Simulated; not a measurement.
# Cu4Si4Nd4, PBE +U: a self-consistent calculation at fixed positions

Program: an electronic-structure code (development build), plane waves with its own PAW datasets. The cell is a known structure type with other elements put in, at an estimated volume. It was generated, and needn't be a real material.

## Input

Lengths are in Å, energies in eV and positions fractional. Keys for the starting density, mixing and convergence are left out.

```yaml
crystal:
  lattice:
    - [8.27100303, 0.0, 0.0]
    - [-2.06775125, 3.58145215, 0.0]
    - [0.0, 0.0, 7.79662713]
  atoms:
    - { symbol: Cu, position: [0.16665, 0.6667, 0.75], spin: 1.0 }
    - { symbol: Cu, position: [0.66665, 0.6667, 0.75], spin: -1.0 }
    - { symbol: Cu, position: [0.3333, 0.3333, 0.25], spin: 1.0 }
    - { symbol: Cu, position: [0.8333, 0.3333, 0.25], spin: -1.0 }
    - { symbol: Si, position: [0.16665, 0.6667, 0.25] }
    - { symbol: Si, position: [0.66665, 0.6667, 0.25] }
    - { symbol: Si, position: [0.3333, 0.3333, 0.75] }
    - { symbol: Si, position: [0.8333, 0.3333, 0.75] }
    - { symbol: Nd, position: [0.0, 0.0, 0.0], spin: 3.0 }
    - { symbol: Nd, position: [0.5, 0.0, 0.0], spin: -3.0 }
    - { symbol: Nd, position: [0.0, 0.0, 0.5], spin: 3.0 }
    - { symbol: Nd, position: [0.5, 0.0, 0.5], spin: -3.0 }
kpoints:
  mp_grid: { grid: [3, 5, 3], shift: [0.5, 0.5, 0.5] }
magnetization:
  spin_polarized: true
scf:
  occupations: { method: fermi_dirac }
hamiltonian:
  pseudopotentials: { kind: paw }
  xc: pbe
  hubbard:
    projectors: all-electron-ortho-atomic
    sites:
      - { species: Cu, l: d, u_eff: 1.9 }
      - { species: Nd, l: f, u_eff: 6.07 }
basis:
  ecutwfc: 420
```

## Result

- Free energy: -58371.1578 eV per cell, -4864.2632 eV per atom (its zero depends on the PAW datasets)
- Energy extrapolated to zero smearing: -58371.0795 eV per cell
- Valence electrons: 148
- k-points at the start of the run: 16
- Spin: collinear
- Total spin moment of the cell: about 0.0 μB

Electrons near each atom are the smooth valence density's integral over a sphere (radii in Å: Cu 1.40, Si 1.40, Nd 1.40). The spheres may overlap, only waves up to 11 Å⁻¹ are summed, and the values aren't ionic charges. The spin moments are the program's own, from other spheres that don't overlap.

| Atom | Electrons | Spin moment, μB |
|---|---|---|
| Cu 1 | 18.81 | 0.00 |
| Cu 2 | 18.81 | 0.00 |
| Cu 3 | 18.81 | 0.00 |
| Cu 4 | 18.81 | 0.00 |
| Si 5 | 3.46 | -0.01 |
| Si 6 | 3.46 | 0.01 |
| Si 7 | 3.46 | 0.01 |
| Si 8 | 3.46 | -0.01 |
| Nd 9 | 11.50 | 3.03 |
| Nd 10 | 11.50 | -3.03 |
| Nd 11 | 11.50 | 3.03 |
| Nd 12 | 11.50 | -3.03 |

Long-wave Fourier components of the smooth valence density, as its integral over the cell times exp(-iG·r), in electrons:

| h k l | d, Å | Re | Im |
|---|---|---|---|
| 0 0 2 | 3.898 | -38.0 | 0.00 |
| 0 1 0 | 3.582 | -3.07 | 0.00 |
| 2 -1 0 | 3.582 | -3.09 | -0.01 |
| 2 0 0 | 3.581 | -3.10 | -0.01 |
| 0 1 1 | 3.255 | -47.5 | 0.00 |
| 0 1 -1 | 3.255 | 47.5 | 0.00 |
| 2 -1 1 | 3.255 | -47.5 | -0.01 |
| 2 -1 -1 | 3.255 | 47.5 | 0.01 |
| 2 0 1 | 3.255 | 47.5 | 0.01 |
| 2 0 -1 | 3.255 | -47.5 | -0.01 |
| 0 1 2 | 2.637 | 50.2 | 0.00 |
| 0 1 -2 | 2.637 | 50.2 | 0.00 |
| 2 -1 2 | 2.637 | 50.3 | 0.01 |
| 2 -1 -2 | 2.637 | 50.3 | 0.01 |

This state isn't known to be the ground state. An open f shell has many self-consistent states, and a run often ends in a higher one.
